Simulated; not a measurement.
# Br6Ti2, a composed functional: a self-consistent calculation at fixed positions

Program: an electronic-structure code (development build), plane waves with its own PAW datasets. The cell matches entry 1535636 of the Crystallography Open Database, at 1.015 times its volume per atom.

## Input

Lengths are in Å, energies in eV and positions fractional. Keys for the starting density, mixing and convergence are left out.

```yaml
crystal:
  lattice:
    - [3.25516141, 1.87937081, 6.24165894]
    - [-3.25516141, 1.87937081, 6.24165894]
    - [0.0, -3.75874161, 6.24165894]
  atoms:
    - { symbol: Br, position: [0.7321, 0.4279, 0.0791] }
    - { symbol: Br, position: [0.0791, 0.7321, 0.4279] }
    - { symbol: Br, position: [0.4279, 0.0791, 0.7321] }
    - { symbol: Br, position: [0.2679, 0.5721, 0.9209] }
    - { symbol: Br, position: [0.9209, 0.2679, 0.5721] }
    - { symbol: Br, position: [0.5721, 0.9209, 0.2679] }
    - { symbol: Ti, position: [0.3336, 0.3336, 0.3336] }
    - { symbol: Ti, position: [0.6664, 0.6664, 0.6664] }
kpoints:
  mp_grid: { grid: [4, 4, 4], shift: [0.0, 0.0, 0.0] }
magnetization:
  spin_polarized: false
scf:
  occupations: { method: tetrahedron }
  lower_state_search: "off"
hamiltonian:
  pseudopotentials: { kind: paw }
  xc: { exchange: b88, correlation: lda }
basis:
  ecutwfc: 420
```

## Result

- Free energy: -22073.9801 eV per cell, -2759.2475 eV per atom (its zero depends on the PAW datasets)
- Valence electrons: 66
- k-points at the start of the run: 14
- Spin: not polarised

Electrons near each atom are the smooth valence density's integral over a sphere (radii in Å: Br 1.40, Ti 1.40). The spheres may overlap, only waves up to 11 Å⁻¹ are summed, and the values aren't ionic charges.

| Atom | Electrons |
|---|---|
| Br 1 | 6.14 |
| Br 2 | 6.14 |
| Br 3 | 6.14 |
| Br 4 | 6.14 |
| Br 5 | 6.14 |
| Br 6 | 6.14 |
| Ti 7 | 10.75 |
| Ti 8 | 10.75 |

Long-wave Fourier components of the smooth valence density, as its integral over the cell times exp(-iG·r), in electrons:

| h k l | d, Å | Re | Im |
|---|---|---|---|
| 1 1 1 | 6.242 | 23.0 | 0.00 |
| 0 0 1 | 5.399 | -11.3 | 0.00 |
| 0 1 0 | 5.399 | -11.3 | 0.00 |
| 1 0 0 | 5.399 | -11.3 | 0.00 |
| 0 1 1 | 4.830 | -10.2 | 0.00 |
| 1 0 1 | 4.830 | -10.2 | 0.00 |
| 1 1 0 | 4.830 | -10.2 | 0.00 |
| 1 1 2 | 3.602 | -7.68 | 0.00 |
| 1 2 1 | 3.602 | -7.68 | 0.00 |
| 2 1 1 | 3.602 | -7.68 | 0.00 |
| 0 1 -1 | 3.255 | 5.56 | 0.00 |
| 1 0 -1 | 3.255 | 5.56 | 0.00 |
| 1 -1 0 | 3.255 | 5.56 | 0.00 |
| 2 2 2 | 3.121 | -3.42 | 0.00 |

This state isn't known to be the ground state.
